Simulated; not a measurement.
# Cu2Er2, PBE: a self-consistent calculation at fixed positions

Program: an electronic-structure code (development build), plane waves with its own PAW datasets. The cell matches entry 1524956 of the Crystallography Open Database, at 1.035 times its volume per atom.

## Input

Lengths are in Å, energies in eV and positions fractional. Keys for the starting density, mixing and convergence are left out.

```yaml
crystal:
  lattice:
    - [3.46425181, 3.46425181, 0.0]
    - [3.46425181, -3.46425181, 0.0]
    - [0.0, 0.0, 3.46425181]
  atoms:
    - { symbol: Cu, position: [0.0, 0.0, 0.0], spin: 1.0 }
    - { symbol: Cu, position: [0.5, 0.5, 0.0], spin: -1.0 }
    - { symbol: Er, position: [0.0, 0.5, 0.5], spin: 3.0 }
    - { symbol: Er, position: [0.5, 0.0, 0.5], spin: -3.0 }
kpoints:
  mp_grid: { grid: [4, 4, 5], shift: [0.0, 0.0, 0.0] }
magnetization:
  spin_polarized: true
scf:
  occupations: { method: gaussian, width: 0.0431 }
hamiltonian:
  pseudopotentials: { kind: paw }
  xc: pbe
basis:
  ecutwfc: 420
```

## Result

- Free energy: -37425.7348 eV per cell, -9356.4337 eV per atom (its zero depends on the PAW datasets)
- Energy extrapolated to zero smearing: -37425.7306 eV per cell
- Valence electrons: 82
- k-points at the start of the run: 42 (the crystal's symmetry wasn't imposed)
- Spin: collinear
- Total spin moment of the cell: about 0.0 μB

Electrons near each atom are the smooth valence density's integral over a sphere (radii in Å: Cu 1.40, Er 1.40). The spheres may overlap, only waves up to 11 Å⁻¹ are summed, and the values aren't ionic charges. The spin moments are the program's own, from other spheres that don't overlap.

| Atom | Electrons | Spin moment, μB |
|---|---|---|
| Cu 1 | 18.43 | 0.00 |
| Cu 2 | 18.43 | 0.00 |
| Er 3 | 19.91 | 2.60 |
| Er 4 | 19.91 | -2.60 |

Long-wave Fourier components of the smooth valence density, as its integral over the cell times exp(-iG·r), in electrons:

| h k l | d, Å | Re | Im |
|---|---|---|---|
| 1 1 0 | 3.464 | -0.49 | 0.00 |
| 0 0 1 | 3.464 | -0.53 | 0.00 |
| 1 -1 0 | 3.464 | -0.49 | 0.00 |
| 1 1 1 | 2.450 | 51.0 | 0.00 |
| 1 1 -1 | 2.450 | 51.0 | 0.00 |
| 2 0 0 | 2.450 | 51.0 | 0.00 |
| 0 2 0 | 2.450 | 51.0 | 0.00 |
| 1 -1 1 | 2.450 | 51.0 | 0.00 |
| 1 -1 -1 | 2.450 | 51.0 | 0.00 |
| 2 0 1 | 2.000 | 2.03 | 0.00 |
| 2 0 -1 | 2.000 | 2.03 | 0.00 |
| 0 2 1 | 2.000 | 2.03 | 0.00 |
| 0 2 -1 | 2.000 | 2.03 | 0.00 |
| 2 2 0 | 1.732 | 36.9 | 0.00 |

This state isn't known to be the ground state. An open f shell has many self-consistent states, and a run often ends in a higher one.
